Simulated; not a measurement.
# NaLi5Sn4, r2SCAN: a self-consistent calculation at fixed positions

Program: an electronic-structure code (development build), plane waves with its own PAW datasets. The cell is strained, with displaced atoms. It was generated, and needn't be a real material.

## Input

Lengths are in Å, energies in eV and positions fractional. Keys for the starting density, mixing and convergence are left out.

```yaml
crystal:
  lattice:
    - [4.670386, -0.006944, 0.005395]
    - [-2.341207, 4.028066, 0.003318]
    - [-2.325085, 1.360596, 10.450238]
  atoms:
    - { symbol: Na, position: [0.474466, 0.492786, 0.502221] }
    - { symbol: Li, position: [0.57686, 0.383129, 0.761932] }
    - { symbol: Li, position: [0.928851, 0.011303, 0.822475] }
    - { symbol: Sn, position: [0.782194, 0.282268, 0.280809] }
    - { symbol: Sn, position: [0.708207, 0.352718, 0.042123] }
    - { symbol: Li, position: [0.903797, 0.144717, 0.558447] }
    - { symbol: Sn, position: [0.233823, 0.800106, 0.65341] }
    - { symbol: Li, position: [0.07797, 0.968323, 0.183185] }
    - { symbol: Sn, position: [0.348264, 0.67737, 0.937885] }
    - { symbol: Li, position: [0.106271, 0.812303, 0.424112] }
kpoints:
  mp_grid: { grid: [5, 5, 2], shift: [0.5, 0.0, 0.0] }
magnetization:
  spin_polarized: false
scf:
  occupations: { method: fermi_dirac, width: 0.014 }
  lower_state_search: "off"
hamiltonian:
  pseudopotentials: { kind: paw }
  xc: r2scan
basis:
  ecutwfc: 500
```

## Result

- Free energy: -26669.8439 eV per cell, -2666.9844 eV per atom (its zero depends on the PAW datasets)
- Energy extrapolated to zero smearing: -26669.8427 eV per cell
- Valence electrons: 80
- k-points at the start of the run: 26
- Spin: not polarised

Electrons near each atom are the smooth valence density's integral over a sphere (radii in Å: Na 1.40, Li 1.40, Sn 1.40). The spheres may overlap, only waves up to 11 Å⁻¹ are summed, and the values aren't ionic charges.

| Atom | Electrons |
|---|---|
| Na 1 | 8.40 |
| Li 2 | 2.70 |
| Li 3 | 2.62 |
| Sn 4 | 12.42 |
| Sn 5 | 12.45 |
| Li 6 | 2.78 |
| Sn 7 | 12.45 |
| Li 8 | 2.65 |
| Sn 9 | 12.33 |
| Li 10 | 2.87 |

Long-wave Fourier components of the smooth valence density, as its integral over the cell times exp(-iG·r), in electrons:

| h k l | d, Å | Re | Im |
|---|---|---|---|
| 0 0 1 | 10.451 | 3.66 | 2.02 |
| 0 0 2 | 5.225 | 8.77 | -3.61 |
| 1 -1 -1 | 4.011 | -4.53 | -1.78 |
| 1 0 0 | 4.003 | -7.27 | 0.92 |
| 0 1 0 | 3.990 | -11.9 | -0.44 |
| 1 -1 0 | 3.917 | -19.0 | -4.53 |
| 1 0 -1 | 3.904 | -22.8 | 11.6 |
| 0 1 1 | 3.901 | -23.5 | 0.06 |
| 1 -1 -2 | 3.594 | 19.1 | 0.22 |
| 1 0 1 | 3.592 | 15.5 | 2.02 |
| 0 1 -1 | 3.576 | 14.4 | -5.31 |
| 0 0 3 | 3.484 | 11.8 | 10.5 |
| 1 -1 1 | 3.400 | -11.6 | 4.49 |
| 0 1 2 | 3.392 | -13.3 | 1.92 |

This state isn't known to be the ground state.
